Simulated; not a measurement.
# Al2V4O8, a composed functional +U: a self-consistent calculation at fixed positions

Program: an electronic-structure code (development build), plane waves with its own PAW datasets. The cell is a slab in vacuum. It was generated, and needn't be a real material.

## Input

Lengths are in Å, energies in eV and positions fractional. Keys for the starting density, mixing and convergence are left out.

```yaml
crystal:
  lattice:
    - [5.650486, 0.0, 0.0]
    - [3.124524, 5.23489, 0.0]
    - [0.0, 0.0, 20.99380538]
  atoms:
    - { symbol: Al, position: [0.33676, 0.338217, 0.58526946] }
    - { symbol: Al, position: [0.307083, 0.326602, 0.40488134] }
    - { symbol: V, position: [0.879085, 0.839484, 0.49612145] }
    - { symbol: V, position: [0.331293, 0.818452, 0.51221896] }
    - { symbol: V, position: [0.021207, 0.982599, 0.59511866] }
    - { symbol: V, position: [0.830446, 0.34011, 0.50184839] }
    - { symbol: O, position: [0.510068, 0.472209, 0.4441056] }
    - { symbol: O, position: [0.634688, 0.196193, 0.55632948] }
    - { symbol: O, position: [0.70264, 0.627952, 0.54634238] }
    - { symbol: O, position: [0.171362, 0.648791, 0.55286427] }
    - { symbol: O, position: [0.008951, 0.45955, 0.44662764] }
    - { symbol: O, position: [0.128694, 0.200529, 0.5538281] }
    - { symbol: O, position: [0.449053, 0.028037, 0.44139405] }
    - { symbol: O, position: [0.023686, 0.988291, 0.43488027] }
kpoints:
  mp_grid: { grid: [4, 4, 1], shift: [0.0, 0.0, 0.0] }
magnetization:
  spin_polarized: false
scf:
  occupations: { method: cold, width: 0.0363 }
  lower_state_search: "off"
hamiltonian:
  pseudopotentials: { kind: paw }
  xc: { exchange: slater, correlation: lda }
  hubbard:
    projectors: all-electron-ortho-atomic
    sites: [{ species: V, l: d, u_eff: 6.91 }]
efield:
  axis: 3
  dipole_correction: true
basis:
  ecutwfc: 420
```

## Result

- Free energy: -16884.6068 eV per cell, -1206.0433 eV per atom (its zero depends on the PAW datasets)
- Energy extrapolated to zero smearing: -16884.6068 eV per cell
- Valence electrons: 106
- k-points at the start of the run: 10
- Spin: not polarised

Electrons near each atom are the smooth valence density's integral over a sphere (radii in Å: Al 1.40, V 1.40, O 0.95). The spheres may overlap, only waves up to 11 Å⁻¹ are summed, and the values aren't ionic charges.

| Atom | Electrons |
|---|---|
| Al 1 | 4.11 |
| Al 2 | 3.41 |
| V 3 | 12.46 |
| V 4 | 12.71 |
| V 5 | 12.68 |
| V 6 | 13.57 |
| O 7 | 5.62 |
| O 8 | 5.87 |
| O 9 | 5.77 |
| O 10 | 5.92 |
| O 11 | 5.76 |
| O 12 | 5.87 |
| O 13 | 5.63 |
| O 14 | 5.52 |

Eigenvalues of the Hubbard occupation matrices (for one spin):

- V 3 3d: 0.10 0.15 0.20 0.27 0.92
- V 4 3d: 0.11 0.16 0.21 0.28 0.92
- V 5 3d: 0.06 0.08 0.10 0.69 0.90
- V 6 3d: 0.11 0.12 0.23 0.28 0.91

Long-wave Fourier components of the smooth valence density, as the integral over the cell of the density times exp(-iG·r), in electrons:

| h k l | d, Å | Re | Im |
|---|---|---|---|
| 0 0 1 | 20.994 | -98.9 | 7.02 |
| 0 0 2 | 10.497 | 80.0 | -11.4 |
| 0 0 3 | 6.998 | -54.8 | 12.0 |
| 0 0 4 | 5.248 | 29.8 | -9.48 |
| 0 1 0 | 5.235 | 10.4 | 3.51 |
| 1 1 0 | 5.089 | 18.3 | -7.23 |
| 0 1 1 | 5.079 | -9.61 | 0.55 |
| 0 1 -1 | 5.079 | -7.60 | -8.54 |
| 1 1 1 | 4.946 | -16.3 | 13.8 |
| 1 1 -1 | 4.946 | -16.5 | 0.94 |
| 1 0 0 | 4.852 | 18.1 | 1.60 |
| 1 0 1 | 4.727 | -15.6 | 2.95 |
| 1 0 -1 | 4.727 | -16.8 | -7.74 |
| 0 1 2 | 4.685 | 5.78 | -1.88 |

This state isn't known to be the ground state.
